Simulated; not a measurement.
# Ni2Fe2O8, PBE +U: a self-consistent calculation at fixed positions

Program: an electronic-structure code (development build), plane waves with its own PAW datasets. The cell is a known structure type with other elements put in, at an estimated volume. It was generated, and needn't be a real material.

## Input

Lengths are in Å, energies in eV and positions fractional. Keys for the starting density, mixing and convergence are left out.

```yaml
crystal:
  lattice:
    - [4.49293793, 0.0, 0.0]
    - [0.68691689, 5.53857171, 0.0]
    - [-0.194589, -0.1104335, 4.66077983]
  atoms:
    - { symbol: Ni, position: [0.02109, 0.17346, 0.25401], spin: 2.0 }
    - { symbol: Ni, position: [0.97891, 0.82654, 0.74599], spin: 2.0 }
    - { symbol: Fe, position: [0.4956, 0.6596, 0.2456], spin: 4.0 }
    - { symbol: Fe, position: [0.5044, 0.3404, 0.7544], spin: 4.0 }
    - { symbol: O, position: [0.251, 0.3543, 0.426] }
    - { symbol: O, position: [0.749, 0.6457, 0.574] }
    - { symbol: O, position: [0.217, 0.8825, 0.43] }
    - { symbol: O, position: [0.783, 0.1175, 0.57] }
    - { symbol: O, position: [0.734, 0.3803, 0.096] }
    - { symbol: O, position: [0.266, 0.6197, 0.904] }
    - { symbol: O, position: [0.783, 0.9075, 0.053] }
    - { symbol: O, position: [0.217, 0.0925, 0.947] }
kpoints:
  mp_grid: { grid: [4, 3, 4], shift: [0.0, 0.0, 0.5] }
magnetization:
  spin_polarized: true
scf:
  occupations: { method: gaussian, width: 0.016 }
hamiltonian:
  pseudopotentials: { kind: paw }
  xc: pbe
  hubbard:
    projectors: all-electron-ortho-atomic
    sites:
      - { species: Fe, l: d, u_eff: 4.59 }
      - { species: Ni, l: d, u_eff: 2.35 }
      - { species: O, l: p, u_eff: 2.57 }
basis:
  ecutwfc: 420
```

## Result

- Free energy: -25150.6501 eV per cell, -2095.8875 eV per atom (its zero depends on the PAW datasets)
- Energy extrapolated to zero smearing: -25150.6501 eV per cell
- Valence electrons: 116
- k-points at the start of the run: 24 (the crystal's symmetry wasn't imposed)
- Spin: collinear
- Total spin moment of the cell: about 10.0 μB

Electrons near each atom are the smooth valence density's integral over a sphere (radii in Å: Ni 1.38, Fe 1.40, O 0.95). The spheres may overlap, only waves up to 11 Å⁻¹ are summed, and the values aren't ionic charges. The spin moments are the program's own, from other spheres that don't overlap.

| Atom | Electrons | Spin moment, μB |
|---|---|---|
| Ni 1 | 19.47 | 0.23 |
| Ni 2 | 19.49 | 0.25 |
| Fe 3 | 16.12 | 3.58 |
| Fe 4 | 16.11 | 3.57 |
| O 5 | 5.73 | 0.07 |
| O 6 | 5.74 | 0.09 |
| O 7 | 5.66 | 0.04 |
| O 8 | 5.66 | 0.05 |
| O 9 | 5.77 | 0.06 |
| O 10 | 5.77 | 0.06 |
| O 11 | 5.55 | 0.56 |
| O 12 | 5.60 | 0.29 |

Long-wave Fourier components of the smooth valence density, as its integral over the cell times exp(-iG·r), in electrons:

| h k l | d, Å | Re | Im |
|---|---|---|---|
| 0 1 0 | 5.537 | 2.42 | -0.03 |
| 0 0 1 | 4.661 | -0.45 | 0.02 |
| 1 0 0 | 4.455 | 7.41 | -0.05 |
| 1 1 0 | 3.699 | 27.6 | -0.07 |
| 0 1 -1 | 3.608 | 7.61 | -0.03 |
| 0 1 1 | 3.525 | -7.94 | -0.02 |
| 1 0 -1 | 3.284 | 2.16 | -0.09 |
| 1 -1 0 | 3.281 | 31.4 | -0.02 |
| 1 0 1 | 3.160 | -6.01 | -0.03 |
| 1 1 -1 | 2.967 | 45.8 | -0.05 |
| 1 1 1 | 2.832 | -40.0 | -0.06 |
| 0 2 0 | 2.768 | -21.1 | -0.05 |
| 1 -1 -1 | 2.701 | -36.6 | -0.07 |
| 1 -1 1 | 2.665 | 34.7 | 0.01 |

This state isn't known to be the ground state.
